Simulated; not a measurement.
# LaInPd2, r2SCANh: a self-consistent calculation at fixed positions

Program: an electronic-structure code (development build), plane waves with its own PAW datasets. The cell is a known structure type with other elements put in, then strained and with its atoms displaced. It was generated, and needn't be a real material.

## Input

Lengths are in Å, energies in eV and positions fractional. Keys for the starting density, mixing and convergence are left out.

```yaml
crystal:
  lattice:
    - [0.027245, 3.503908, 3.536169]
    - [3.534436, 0.022737, 3.540677]
    - [3.543409, 3.517388, 0.013765]
  atoms:
    - { symbol: La, position: [0.475502, 0.553106, 0.449271] }
    - { symbol: In, position: [0.076907, 0.016042, 0.903423] }
    - { symbol: Pd, position: [0.276186, 0.265706, 0.245664] }
    - { symbol: Pd, position: [0.722219, 0.767156, 0.752861] }
kpoints:
  mp_grid: { grid: [3, 3, 3], shift: [0, 0, 0] }
magnetization:
  spin_polarized: false
scf:
  occupations: { method: fermi_dirac, width: 0.0195 }
hamiltonian:
  pseudopotentials: { kind: paw }
  xc: r2scanh
basis:
  ecutwfc: 500
```

## Result

The hybrid ran on the mesh above. Its free energy and density were then corrected to a 5×5×5 mesh, by adding the change that an r2SCAN run showed between the two meshes.

- Free energy: -25849.5321 eV per cell, -6462.3830 eV per atom (its zero depends on the PAW datasets)
- Valence electrons: 60
- k-points at the start of the run: 14
- Spin: not polarised

Electrons near each atom are the smooth valence density's integral over a sphere (radii in Å: La 1.40, In 1.40, Pd 1.40). The spheres may overlap, only waves up to 11 Å⁻¹ are summed, and the values aren't ionic charges.

| Atom | Electrons |
|---|---|
| La 1 | 8.26 |
| In 2 | 11.52 |
| Pd 3 | 17.35 |
| Pd 4 | 17.36 |

Long-wave Fourier components of the smooth valence density, as the integral over the cell of the density times exp(-iG·r), in electrons:

| h k l | d, Å | Re | Im |
|---|---|---|---|
| 1 1 1 | 4.088 | 7.47 | -1.00 |
| 0 0 1 | 4.066 | 2.64 | 3.46 |
| 0 1 0 | 4.052 | 3.82 | 1.01 |
| 1 0 0 | 4.045 | -2.39 | -5.30 |
| 1 1 0 | 3.531 | -13.6 | -3.16 |
| 0 1 1 | 3.525 | -13.5 | 6.74 |
| 1 0 1 | 3.499 | -12.9 | 3.09 |
| 1 2 1 | 2.501 | 28.1 | -4.85 |
| 1 1 2 | 2.496 | 27.0 | 3.10 |
| 2 1 1 | 2.489 | 26.8 | -3.61 |
| 1 0 -1 | 2.489 | 24.8 | -5.90 |
| 0 1 -1 | 2.482 | 26.3 | -7.74 |
| 1 -1 0 | 2.471 | 27.2 | 1.05 |
| 1 2 2 | 2.134 | 0.94 | 2.78 |

This state isn't known to be the ground state.
